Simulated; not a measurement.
# Cl2O2I2, a composed functional: a self-consistent calculation at fixed positions

Program: an electronic-structure code (development build), plane waves with its own PAW datasets. The cell is a known structure type with other elements put in, at an estimated volume. It was generated, and needn't be a real material.

## Input

Lengths are in Å, energies in eV and positions fractional. Keys for the starting density, mixing and convergence are left out.

```yaml
crystal:
  lattice:
    - [4.27337, 0.0, 0.0]
    - [0.0, 4.27337, 0.0]
    - [0.0, 0.0, 7.243362]
  atoms:
    - { symbol: Cl, position: [0.0, 0.5, 0.635] }
    - { symbol: Cl, position: [0.5, 0.0, 0.365] }
    - { symbol: O, position: [0.0, 0.0, 0.0] }
    - { symbol: O, position: [0.5, 0.5, 0.0] }
    - { symbol: I, position: [0.0, 0.5, 0.18] }
    - { symbol: I, position: [0.5, 0.0, 0.82] }
kpoints:
  mp_grid: { grid: [3, 3, 2], shift: [0, 0, 0] }
magnetization:
  spin_polarized: false
scf:
  occupations: { method: fermi_dirac }
hamiltonian:
  pseudopotentials: { kind: paw }
  xc:
    exchange: pbe
    correlation: pbe
    exx: { coeff: 0.165, omega: 0.162 }
basis:
  ecutwfc: 420
```

## Result

The hybrid ran on the mesh above. Its free energy and density were then corrected to a 4×4×3 mesh, by adding the change that a PBE run showed between the two meshes.

- Free energy: -18316.2154 eV per cell, -3052.7026 eV per atom (its zero depends on the PAW datasets)
- Valence electrons: 60
- k-points at the start of the run: 6
- Spin: not polarised

Electrons near each atom are the smooth valence density's integral over a sphere (radii in Å: Cl 1.28, O 0.95, I 1.40). The spheres may overlap, only waves up to 11 Å⁻¹ are summed, and the values aren't ionic charges.

| Atom | Electrons |
|---|---|
| Cl 1 | 6.07 |
| Cl 2 | 6.07 |
| O 3 | 5.35 |
| O 4 | 5.35 |
| I 5 | 14.59 |
| I 6 | 14.59 |

Long-wave Fourier components of the smooth valence density, as its integral over the cell times exp(-iG·r), in electrons:

| h k l | d, Å | Re | Im |
|---|---|---|---|
| 0 0 1 | 7.243 | 16.0 | 0.00 |
| 0 1 1 | 3.681 | 0.00 | 14.1 |
| 0 1 -1 | 3.681 | 0.00 | -14.1 |
| 1 0 1 | 3.681 | 0.00 | -14.1 |
| 1 0 -1 | 3.681 | 0.00 | 14.1 |
| 0 0 2 | 3.622 | -5.83 | 0.00 |
| 1 1 0 | 3.022 | -18.3 | 0.00 |
| 1 -1 0 | 3.022 | -18.3 | 0.00 |
| 1 1 1 | 2.789 | 4.42 | 0.00 |
| 1 1 -1 | 2.789 | 4.42 | 0.00 |
| 1 -1 1 | 2.789 | 4.42 | 0.00 |
| 1 -1 -1 | 2.789 | 4.42 | 0.00 |
| 0 1 2 | 2.763 | 0.00 | 20.3 |
| 0 1 -2 | 2.763 | 0.00 | -20.3 |

This state isn't known to be the ground state.
